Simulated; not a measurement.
# Si2Ir2LaBiBa2Sb2, a composed functional: a self-consistent calculation at fixed positions

Program: an electronic-structure code (development build), plane waves with its own PAW datasets. The cell is a stack of two films. It was generated, and needn't be a real material.

## Input

Lengths are in Å, energies in eV and positions fractional. Keys for the starting density, mixing and convergence are left out.

```yaml
crystal:
  lattice:
    - [6.364297, -0.033097, 0.119286]
    - [-1.565726, -4.11375, -0.075905]
    - [0.208428, 0.12204, 10.733772]
  atoms:
    - { symbol: Si, position: [0.519211, 0.023506, 0.036641] }
    - { symbol: Si, position: [0.239754, 0.402356, 0.263927] }
    - { symbol: Ir, position: [0.309551, 0.412703, 0.07194] }
    - { symbol: Ir, position: [0.444313, 0.992659, 0.222847] }
    - { symbol: La, position: [0.881745, 0.709993, 0.147227] }
    - { symbol: Bi, position: [0.139327, 0.737054, 0.883261] }
    - { symbol: Ba, position: [0.496105, 0.416557, 0.710627] }
    - { symbol: Ba, position: [0.042997, 0.689467, 0.428233] }
    - { symbol: Sb, position: [0.91906, 0.118548, 0.696055] }
    - { symbol: Sb, position: [0.618538, 0.980488, 0.436916] }
kpoints:
  mp_grid: { grid: [3, 5, 2], shift: [0.5, 0.0, 0.5] }
magnetization:
  spin_polarized: false
scf:
  occupations: { method: fermi_dirac }
  lower_state_search: "off"
hamiltonian:
  pseudopotentials: { kind: paw }
  xc: { exchange: { rpbe: 0.3, rpw86: 0.7 }, correlation: pbesol }
basis:
  ecutwfc: 420
```

## Result

- Free energy: -69163.8234 eV per cell, -6916.3823 eV per atom (its zero depends on the PAW datasets)
- Energy extrapolated to zero smearing: -69163.7165 eV per cell
- Valence electrons: 118
- k-points at the start of the run: 15
- Spin: not polarised

Electrons near each atom are the smooth valence density's integral over a sphere (radii in Å: Si 1.40, Ir 1.40, La 1.40, Bi 1.40, Ba 1.40, Sb 1.40). The spheres may overlap, only waves up to 11 Å⁻¹ are summed, and the values aren't ionic charges.

| Atom | Electrons |
|---|---|
| Si 1 | 4.11 |
| Si 2 | 4.11 |
| Ir 3 | 16.18 |
| Ir 4 | 16.36 |
| La 5 | 8.19 |
| Bi 6 | 12.90 |
| Ba 7 | 7.40 |
| Ba 8 | 7.55 |
| Sb 9 | 13.14 |
| Sb 10 | 13.21 |

Long-wave Fourier components of the smooth valence density, as its integral over the cell times exp(-iG·r), in electrons:

| h k l | d, Å | Re | Im |
|---|---|---|---|
| 0 0 1 | 10.726 | 8.86 | -13.3 |
| 1 0 0 | 5.958 | -6.34 | -12.5 |
| 0 0 2 | 5.363 | -8.44 | -8.93 |
| 1 0 1 | 5.271 | -6.07 | -3.06 |
| 1 0 -1 | 5.148 | 6.18 | -44.6 |
| 1 -1 0 | 4.133 | -10.9 | 6.43 |
| 0 1 0 | 4.121 | 12.4 | 4.82 |
| 1 0 2 | 4.042 | 1.13 | 3.01 |
| 1 0 -2 | 3.932 | -0.06 | -7.81 |
| 1 -1 1 | 3.913 | 2.56 | 2.33 |
| 0 1 -1 | 3.877 | -22.6 | 8.28 |
| 0 1 1 | 3.818 | -10.3 | -3.27 |
| 1 -1 -1 | 3.804 | 12.0 | -18.5 |
| 0 0 3 | 3.575 | -4.91 | -17.6 |

This state isn't known to be the ground state.
